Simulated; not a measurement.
# B4Ag2KNdS2, PBEsol: a self-consistent calculation at fixed positions

Program: an electronic-structure code (development build), plane waves with its own PAW datasets. The cell is a stack of two films. It was generated, and needn't be a real material.

## Input

Lengths are in Å, energies in eV and positions fractional. Keys for the starting density, mixing and convergence are left out.

```yaml
crystal:
  lattice:
    - [3.471857, 0.004424, 0.007389]
    - [-1.732097, 3.003736, -0.005637]
    - [0.030667, -0.00931, 14.382254]
  atoms:
    - { symbol: B, position: [0.916113, 0.606458, 0.01461] }
    - { symbol: B, position: [0.887727, 0.565182, 0.178128] }
    - { symbol: B, position: [0.197222, 0.307815, 0.039022] }
    - { symbol: B, position: [0.149896, 0.229526, 0.180462] }
    - { symbol: Ag, position: [0.452202, 0.823614, 0.109538] }
    - { symbol: Ag, position: [0.542176, 0.94837, 0.272656] }
    - { symbol: K, position: [0.055646, 0.821848, 0.459806] }
    - { symbol: Nd, position: [0.297566, 0.383089, 0.774005] }
    - { symbol: S, position: [0.956401, 0.786056, 0.914076] }
    - { symbol: S, position: [0.67447, 0.092563, 0.638376] }
kpoints:
  mp_grid: { grid: [6, 6, 2], shift: [0.5, 0.5, 0.0] }
magnetization:
  spin_polarized: false
scf:
  occupations: { method: fermi_dirac }
  lower_state_search: "off"
hamiltonian:
  pseudopotentials: { kind: paw }
  xc: pbesol
basis:
  ecutwfc: 420
```

## Result

- Free energy: -26168.5367 eV per cell, -2616.8537 eV per atom (its zero depends on the PAW datasets)
- Energy extrapolated to zero smearing: -26168.2428 eV per cell
- Valence electrons: 85
- k-points at the start of the run: 36
- Spin: not polarised

Electrons near each atom are the smooth valence density's integral over a sphere (radii in Å: B 1.15, Ag 1.40, K 1.40, Nd 1.40, S 1.32). The spheres may overlap, only waves up to 11 Å⁻¹ are summed, and the values aren't ionic charges.

| Atom | Electrons |
|---|---|
| B 1 | 3.66 |
| B 2 | 3.15 |
| B 3 | 3.22 |
| B 4 | 3.17 |
| Ag 5 | 19.38 |
| Ag 6 | 18.39 |
| K 7 | 7.88 |
| Nd 8 | 11.69 |
| S 9 | 5.90 |
| S 10 | 5.31 |

Long-wave Fourier components of the smooth valence density, as its integral over the cell times exp(-iG·r), in electrons:

| h k l | d, Å | Re | Im |
|---|---|---|---|
| 0 0 1 | 14.382 | 14.7 | -17.9 |
| 0 0 2 | 7.191 | -14.9 | -11.2 |
| 0 0 3 | 4.794 | -6.99 | -7.40 |
| 0 0 4 | 3.595 | 5.16 | -7.42 |
| 1 0 0 | 3.010 | -16.5 | -6.17 |
| 0 1 0 | 3.006 | 15.0 | 15.2 |
| 1 -1 0 | 3.003 | -13.0 | 12.5 |
| 1 0 1 | 2.948 | -3.07 | 10.8 |
| 1 0 -1 | 2.944 | -10.9 | -18.9 |
| 0 1 -1 | 2.943 | -18.3 | 22.6 |
| 1 -1 1 | 2.942 | 6.23 | 27.0 |
| 0 1 1 | 2.942 | 12.0 | -11.9 |
| 1 -1 -1 | 2.937 | -9.52 | -11.3 |
| 0 0 5 | 2.876 | -14.5 | -7.19 |

This state isn't known to be the ground state.
